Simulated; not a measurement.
# Cr4V2C4, PBE: a self-consistent calculation at fixed positions

Program: an electronic-structure code (development build), plane waves with its own PAW datasets. The cell matches entry 1530865 of the Crystallography Open Database, at 1.034 times its volume per atom.

## Input

Lengths are in Å, energies in eV and positions fractional. Keys for the starting density, mixing and convergence are left out.

```yaml
crystal:
  lattice:
    - [2.886321, 0.0, 0.0]
    - [1.443161, -4.69457, 0.0]
    - [0.0, 0.0, -7.078263]
  atoms:
    - { symbol: Cr, position: [0.142, 0.716, 0.931] }
    - { symbol: Cr, position: [0.858, 0.284, 0.431] }
    - { symbol: Cr, position: [0.858, 0.284, 0.069] }
    - { symbol: Cr, position: [0.142, 0.716, 0.569] }
    - { symbol: V, position: [0.406, 0.188, 0.75] }
    - { symbol: V, position: [0.594, 0.812, 0.25] }
    - { symbol: C, position: [0.755, 0.49, 0.75] }
    - { symbol: C, position: [0.245, 0.51, 0.25] }
    - { symbol: C, position: [0.5, 0.0, 0.0] }
    - { symbol: C, position: [0.5, 0.0, 0.5] }
kpoints:
  mp_grid: { grid: [6, 4, 3], shift: [0.0, 0.0, 0.5] }
magnetization:
  spin_polarized: false
scf:
  occupations: { method: fermi_dirac, width: 0.0278 }
  lower_state_search: "off"
hamiltonian:
  pseudopotentials: { kind: paw }
  xc: pbe
basis:
  ecutwfc: 420
```

## Result

- Free energy: -20341.3648 eV per cell, -2034.1365 eV per atom (its zero depends on the PAW datasets)
- Energy extrapolated to zero smearing: -20341.3531 eV per cell
- Valence electrons: 98
- k-points at the start of the run: 28
- Spin: not polarised

Electrons near each atom are the smooth valence density's integral over a sphere (radii in Å: Cr 1.40, V 1.40, C 1.06). The spheres may overlap, only waves up to 11 Å⁻¹ are summed, and the values aren't ionic charges.

| Atom | Electrons |
|---|---|
| Cr 1 | 14.04 |
| Cr 2 | 14.04 |
| Cr 3 | 14.04 |
| Cr 4 | 14.04 |
| V 5 | 13.16 |
| V 6 | 13.16 |
| C 7 | 3.88 |
| C 8 | 3.88 |
| C 9 | 4.16 |
| C 10 | 4.16 |

Long-wave Fourier components of the smooth valence density, as its integral over the cell times exp(-iG·r), in electrons:

| h k l | d, Å | Re | Im |
|---|---|---|---|
| 0 1 0 | 4.695 | -1.76 | 0.00 |
| 0 1 1 | 3.912 | 0.70 | 0.00 |
| 0 1 -1 | 3.912 | -0.70 | 0.00 |
| 0 0 2 | 3.539 | 8.18 | 0.00 |
| 0 1 2 | 2.826 | -2.21 | 0.00 |
| 0 1 -2 | 2.826 | -2.21 | 0.00 |
| 1 1 0 | 2.759 | 5.03 | 0.00 |
| 1 0 0 | 2.759 | 5.03 | 0.00 |
| 1 0 1 | 2.571 | 15.3 | 0.00 |
| 1 0 -1 | 2.571 | -15.3 | 0.00 |
| 1 1 1 | 2.571 | -15.3 | 0.00 |
| 1 1 -1 | 2.571 | 15.3 | 0.00 |
| 0 2 0 | 2.347 | -31.1 | 0.00 |
| 0 2 1 | 2.228 | 13.6 | 0.00 |

This state isn't known to be the ground state.
